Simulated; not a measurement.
# I4Bi4S4, PBE: a self-consistent calculation at fixed positions

Program: an electronic-structure code (development build), plane waves with its own PAW datasets. The cell is a crystal's, with a point defect. It was generated, and needn't be a real material.

## Input

Lengths are in Å, energies in eV and positions fractional. Keys for the starting density, mixing and convergence are left out.

```yaml
crystal:
  lattice:
    - [8.537198, 0.001323, -0.112287]
    - [0.001588, 10.405333, -0.216761]
    - [-0.054949, -0.088413, 4.246675]
  atoms:
    - { symbol: I, position: [0.141952, 0.116064, 0.165741] }
    - { symbol: Bi, position: [0.867467, 0.868897, 0.750713] }
    - { symbol: Bi, position: [0.643087, 0.384938, 0.271437] }
    - { symbol: Bi, position: [0.354761, 0.644576, 0.751131] }
    - { symbol: Bi, position: [0.514709, 0.813627, 0.217807] }
    - { symbol: I, position: [0.500239, 0.177592, 0.785105] }
    - { symbol: I, position: [0.999515, 0.661173, 0.249809] }
    - { symbol: I, position: [0.998123, 0.327696, 0.792103] }
    - { symbol: S, position: [0.812028, 0.042361, 0.198234] }
    - { symbol: S, position: [0.15177, 0.962836, 0.802812] }
    - { symbol: S, position: [0.337567, 0.475366, 0.222489] }
    - { symbol: S, position: [0.654606, 0.546464, 0.736308] }
kpoints:
  mp_grid: { grid: [2, 2, 4], shift: [0.5, 0.0, 0.0] }
magnetization:
  spin_polarized: false
scf:
  occupations: { method: fermi_dirac }
  lower_state_search: "off"
hamiltonian:
  pseudopotentials: { kind: paw }
  xc: pbe
basis:
  ecutwfc: 420
```

## Result

- Free energy: -83244.5496 eV per cell, -6937.0458 eV per atom (its zero depends on the PAW datasets)
- Energy extrapolated to zero smearing: -83244.4173 eV per cell
- Valence electrons: 152
- k-points at the start of the run: 8
- Spin: not polarised

Electrons near each atom are the smooth valence density's integral over a sphere (radii in Å: I 1.40, Bi 1.40, S 1.32). The spheres may overlap, only waves up to 11 Å⁻¹ are summed, and the values aren't ionic charges.

| Atom | Electrons |
|---|---|
| I 1 | 15.15 |
| Bi 2 | 12.66 |
| Bi 3 | 12.63 |
| Bi 4 | 12.73 |
| Bi 5 | 12.73 |
| I 6 | 15.05 |
| I 7 | 15.06 |
| I 8 | 15.04 |
| S 9 | 5.12 |
| S 10 | 5.46 |
| S 11 | 5.17 |
| S 12 | 5.25 |

Long-wave Fourier components of the smooth valence density, as its integral over the cell times exp(-iG·r), in electrons:

| h k l | d, Å | Re | Im |
|---|---|---|---|
| 0 1 0 | 10.399 | -1.26 | -0.30 |
| 1 0 0 | 8.535 | 3.72 | -0.29 |
| 1 -1 0 | 6.599 | 7.70 | -2.43 |
| 1 1 0 | 6.596 | 6.20 | -2.13 |
| 0 2 0 | 5.199 | -15.3 | -7.01 |
| 1 -2 0 | 4.441 | 31.8 | -1.18 |
| 1 2 0 | 4.439 | -25.7 | 1.90 |
| 2 0 0 | 4.268 | 32.9 | -4.61 |
| 0 0 1 | 4.243 | 16.3 | 1.48 |
| 0 1 -1 | 3.987 | -0.83 | -9.40 |
| 2 -1 0 | 3.949 | 21.0 | -0.92 |
| 2 1 0 | 3.947 | -27.4 | -4.15 |
| 0 1 1 | 3.872 | 16.7 | -4.10 |
| 1 0 -1 | 3.839 | 3.47 | -4.01 |

This state isn't known to be the ground state.
